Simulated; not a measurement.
# K4P2S8Ni2, LDA: a self-consistent calculation at fixed positions

Program: an electronic-structure code (development build), plane waves with its own PAW datasets. The cell is a known structure type with other elements put in, then strained and with its atoms displaced. It was generated, and needn't be a real material.

## Input

Lengths are in Å, energies in eV and positions fractional. Keys for the starting density, mixing and convergence are left out.

```yaml
crystal:
  lattice:
    - [6.602682, -0.001179, -0.032408]
    - [-0.001221, 6.67184, -0.015269]
    - [-0.496969, -0.021309, 9.243226]
  atoms:
    - { symbol: K, position: [0.453533, 0.235412, 0.837311] }
    - { symbol: K, position: [0.537046, 0.754769, 0.159673] }
    - { symbol: P, position: [0.258317, 0.259223, 0.267533] }
    - { symbol: P, position: [0.730688, 0.75139, 0.735243] }
    - { symbol: S, position: [0.298068, 0.267366, 0.493609] }
    - { symbol: S, position: [0.708003, 0.754604, 0.506121] }
    - { symbol: S, position: [0.90795, 0.016517, 0.748048] }
    - { symbol: S, position: [0.103264, 0.511427, 0.229261] }
    - { symbol: S, position: [0.102738, 0.996951, 0.255071] }
    - { symbol: S, position: [0.913468, 0.488893, 0.780148] }
    - { symbol: Ni, position: [0.016503, 0.510301, 0.004499] }
    - { symbol: Ni, position: [0.003685, 0.016923, 0.998267] }
    - { symbol: K, position: [0.809226, 0.257747, 0.467168] }
    - { symbol: K, position: [0.211151, 0.746214, 0.524018] }
    - { symbol: S, position: [0.525177, 0.24982, 0.165772] }
    - { symbol: S, position: [0.496065, 0.775598, 0.828078] }
kpoints:
  mp_grid: { grid: [3, 3, 2], shift: [0.0, 0.5, 0.0] }
magnetization:
  spin_polarized: false
scf:
  occupations: { method: gaussian, width: 0.0516 }
  lower_state_search: "off"
hamiltonian:
  pseudopotentials: { kind: paw }
  xc: lda
basis:
  ecutwfc: 420
```

## Result

- Free energy: -25947.9568 eV per cell, -1621.7473 eV per atom (its zero depends on the PAW datasets)
- Energy extrapolated to zero smearing: -25947.9426 eV per cell
- Valence electrons: 130
- k-points at the start of the run: 10
- Spin: not polarised

Electrons near each atom are the smooth valence density's integral over a sphere (radii in Å: K 1.40, P 1.39, S 1.32, Ni 1.38). The spheres may overlap, only waves up to 11 Å⁻¹ are summed, and the values aren't ionic charges.

| Atom | Electrons |
|---|---|
| K 1 | 7.83 |
| K 2 | 7.81 |
| P 3 | 5.64 |
| P 4 | 5.68 |
| S 5 | 5.37 |
| S 6 | 5.34 |
| S 7 | 5.35 |
| S 8 | 5.60 |
| S 9 | 5.43 |
| S 10 | 5.40 |
| Ni 11 | 17.62 |
| Ni 12 | 17.17 |
| K 13 | 7.84 |
| K 14 | 7.84 |
| S 15 | 5.39 |
| S 16 | 5.68 |

Long-wave Fourier components of the smooth valence density, as its integral over the cell times exp(-iG·r), in electrons:

| h k l | d, Å | Re | Im |
|---|---|---|---|
| 0 0 1 | 9.241 | 22.1 | -0.63 |
| 0 1 0 | 6.672 | 0.54 | -1.18 |
| 1 0 0 | 6.591 | 26.4 | -2.85 |
| 1 0 -1 | 5.521 | 31.9 | -1.01 |
| 0 1 -1 | 5.421 | 4.72 | -2.83 |
| 0 1 1 | 5.397 | -4.76 | 1.20 |
| 1 0 1 | 5.223 | 8.75 | -1.84 |
| 1 -1 0 | 4.690 | 2.00 | 3.85 |
| 1 1 0 | 4.688 | -5.16 | -0.08 |
| 0 0 2 | 4.620 | 20.0 | 0.62 |
| 1 1 -1 | 4.258 | -4.17 | 1.99 |
| 1 -1 -1 | 4.249 | 0.26 | 0.18 |
| 1 -1 1 | 4.119 | 6.21 | 1.34 |
| 1 1 1 | 4.107 | -9.53 | -0.55 |

This state isn't known to be the ground state.
